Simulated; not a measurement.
# Fe6Ge6Mg, PBE: a self-consistent calculation at fixed positions

Program: an electronic-structure code (development build), plane waves with its own PAW datasets. The cell matches entry 1535623 of the Crystallography Open Database, at 1.044 times its volume per atom.

## Input

Lengths are in Å, energies in eV and positions fractional. Keys for the starting density, mixing and convergence are left out.

```yaml
crystal:
  lattice:
    - [2.570233, 4.451773, 0.0]
    - [-2.570233, 4.451773, 0.0]
    - [0.0, 0.0, 8.161643]
  atoms:
    - { symbol: Fe, position: [0.5, 0.5, 0.2496] }
    - { symbol: Fe, position: [0.5, 0.0, 0.2496] }
    - { symbol: Fe, position: [0.0, 0.5, 0.2496] }
    - { symbol: Fe, position: [0.0, 0.5, 0.7504] }
    - { symbol: Fe, position: [0.5, 0.0, 0.7504] }
    - { symbol: Fe, position: [0.5, 0.5, 0.7504] }
    - { symbol: Ge, position: [0.3333, 0.3334, 0.0] }
    - { symbol: Ge, position: [0.6666, 0.6667, 0.0] }
    - { symbol: Mg, position: [0.0, 0.0, 0.0] }
    - { symbol: Ge, position: [0.0, 0.0, 0.3408] }
    - { symbol: Ge, position: [0.0, 0.0, 0.6592] }
    - { symbol: Ge, position: [0.3333, 0.3334, 0.5] }
    - { symbol: Ge, position: [0.6666, 0.6667, 0.5] }
kpoints:
  mp_grid: { grid: [4, 4, 3], shift: [0.0, 0.0, 0.5] }
magnetization:
  spin_polarized: false
scf:
  occupations: { method: methfessel_paxton, width: 0.2411 }
  lower_state_search: "off"
hamiltonian:
  pseudopotentials: { kind: paw }
  xc: pbe
basis:
  ecutwfc: 420
```

## Result

- Free energy: -54576.5993 eV per cell, -4198.1999 eV per atom (its zero depends on the PAW datasets)
- Energy extrapolated to zero smearing: -54576.5646 eV per cell
- Valence electrons: 190
- k-points at the start of the run: 14
- Spin: not polarised

Electrons near each atom are the smooth valence density's integral over a sphere (radii in Å: Fe 1.40, Ge 1.40, Mg 1.40). The spheres may overlap, only waves up to 11 Å⁻¹ are summed, and the values aren't ionic charges.

| Atom | Electrons |
|---|---|
| Fe 1 | 15.96 |
| Fe 2 | 15.96 |
| Fe 3 | 15.96 |
| Fe 4 | 15.96 |
| Fe 5 | 15.96 |
| Fe 6 | 15.96 |
| Ge 7 | 13.15 |
| Ge 8 | 13.15 |
| Mg 9 | 8.88 |
| Ge 10 | 12.97 |
| Ge 11 | 12.97 |
| Ge 12 | 13.06 |
| Ge 13 | 13.06 |

Long-wave Fourier components of the smooth valence density, as its integral over the cell times exp(-iG·r), in electrons:

| h k l | d, Å | Re | Im |
|---|---|---|---|
| 0 0 1 | 8.162 | -4.63 | 0.00 |
| 0 1 0 | 4.452 | -19.0 | 0.01 |
| 1 0 0 | 4.452 | -19.0 | -0.01 |
| 1 1 0 | 4.452 | -19.0 | 0.00 |
| 0 0 2 | 4.081 | -36.0 | 0.00 |
| 0 1 1 | 3.908 | -4.13 | 0.00 |
| 0 1 -1 | 3.908 | -4.13 | 0.00 |
| 1 0 1 | 3.908 | -4.13 | 0.00 |
| 1 0 -1 | 3.908 | -4.13 | 0.00 |
| 1 1 1 | 3.908 | -4.13 | 0.00 |
| 1 1 -1 | 3.908 | -4.13 | 0.00 |
| 0 1 2 | 3.008 | 2.64 | 0.01 |
| 0 1 -2 | 3.008 | 2.64 | 0.01 |
| 1 0 2 | 3.008 | 2.64 | -0.01 |

This state isn't known to be the ground state.
